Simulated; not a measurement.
# Ce12Al4, PBE: a self-consistent calculation at fixed positions

Program: an electronic-structure code (development build), plane waves with its own PAW datasets. The cell is strained, with displaced atoms. It was generated, and needn't be a real material.

## Input

Lengths are in Å, energies in eV and positions fractional. Keys for the starting density, mixing and convergence are left out.

```yaml
crystal:
  lattice:
    - [12.31694287, -0.11950597, 0.05471038]
    - [-0.0511867, 5.25497481, 0.05818446]
    - [0.06664763, 0.07424987, 6.64014665]
  atoms:
    - { symbol: Ce, position: [0.64975588, 0.25393743, 0.50165139] }
    - { symbol: Ce, position: [0.34118111, 0.77907716, 0.50230008] }
    - { symbol: Ce, position: [0.19242357, 0.24685808, 0.07825737] }
    - { symbol: Ce, position: [0.81464553, 0.75601927, 0.9587103] }
    - { symbol: Ce, position: [0.44911512, 0.24893474, 0.7883323] }
    - { symbol: Ce, position: [0.57530508, 0.75974875, 0.2228342] }
    - { symbol: Al, position: [0.16174117, 0.25258911, 0.5077906] }
    - { symbol: Al, position: [0.83935233, 0.76283158, 0.49400183] }
    - { symbol: Ce, position: [0.93447676, 0.27720658, 0.24931596] }
    - { symbol: Ce, position: [0.0709976, 0.75973449, 0.78111125] }
    - { symbol: Al, position: [0.6885011, 0.23394315, 0.95620988] }
    - { symbol: Al, position: [0.31001611, 0.76074532, 0.04954589] }
    - { symbol: Ce, position: [0.40850744, 0.22673778, 0.26012435] }
    - { symbol: Ce, position: [0.58857617, 0.74376052, 0.72818914] }
    - { symbol: Ce, position: [0.92978656, 0.26600323, 0.7324586] }
    - { symbol: Ce, position: [0.08823848, 0.75264108, 0.25683205] }
kpoints:
  mp_grid: { grid: [2, 4, 3], shift: [0.5, 0.5, 0.5] }
magnetization:
  spin_polarized: false
scf:
  occupations: { method: fermi_dirac }
  lower_state_search: "off"
hamiltonian:
  pseudopotentials: { kind: paw }
  xc: pbe
basis:
  ecutwfc: 420
```

## Result

- Free energy: -81058.3231 eV per cell, -5066.1452 eV per atom (its zero depends on the PAW datasets)
- Energy extrapolated to zero smearing: -81057.3488 eV per cell
- Valence electrons: 156
- k-points at the start of the run: 12
- Spin: not polarised

Electrons near each atom are the smooth valence density's integral over a sphere (radii in Å: Ce 1.40, Al 1.40). The spheres may overlap, only waves up to 11 Å⁻¹ are summed, and the values aren't ionic charges.

| Atom | Electrons |
|---|---|
| Ce 1 | 9.54 |
| Ce 2 | 9.49 |
| Ce 3 | 9.60 |
| Ce 4 | 9.50 |
| Ce 5 | 9.53 |
| Ce 6 | 9.49 |
| Al 7 | 2.02 |
| Al 8 | 1.95 |
| Ce 9 | 9.47 |
| Ce 10 | 9.48 |
| Al 11 | 2.05 |
| Al 12 | 2.09 |
| Ce 13 | 9.65 |
| Ce 14 | 9.63 |
| Ce 15 | 9.51 |
| Ce 16 | 9.57 |

Long-wave Fourier components of the smooth valence density, as its integral over the cell times exp(-iG·r), in electrons:

| h k l | d, Å | Re | Im |
|---|---|---|---|
| 1 0 0 | 12.314 | -2.94 | -0.63 |
| 0 0 1 | 6.638 | 0.81 | -2.37 |
| 2 0 0 | 6.157 | 18.2 | -3.29 |
| 1 0 1 | 5.880 | 0.20 | -1.43 |
| 1 0 -1 | 5.808 | 22.7 | 0.55 |
| 0 1 0 | 5.253 | 2.18 | 0.04 |
| 1 -1 0 | 4.867 | -1.20 | -3.66 |
| 1 1 0 | 4.798 | -5.31 | -2.14 |
| 2 0 1 | 4.548 | -4.73 | 4.36 |
| 2 0 -1 | 4.481 | -2.56 | -3.87 |
| 0 1 1 | 4.165 | -4.68 | 0.61 |
| 3 0 0 | 4.105 | 2.35 | 2.96 |
| 0 1 -1 | 4.075 | 3.80 | 2.41 |
| 2 -1 0 | 4.036 | -18.7 | 3.62 |

This state isn't known to be the ground state.
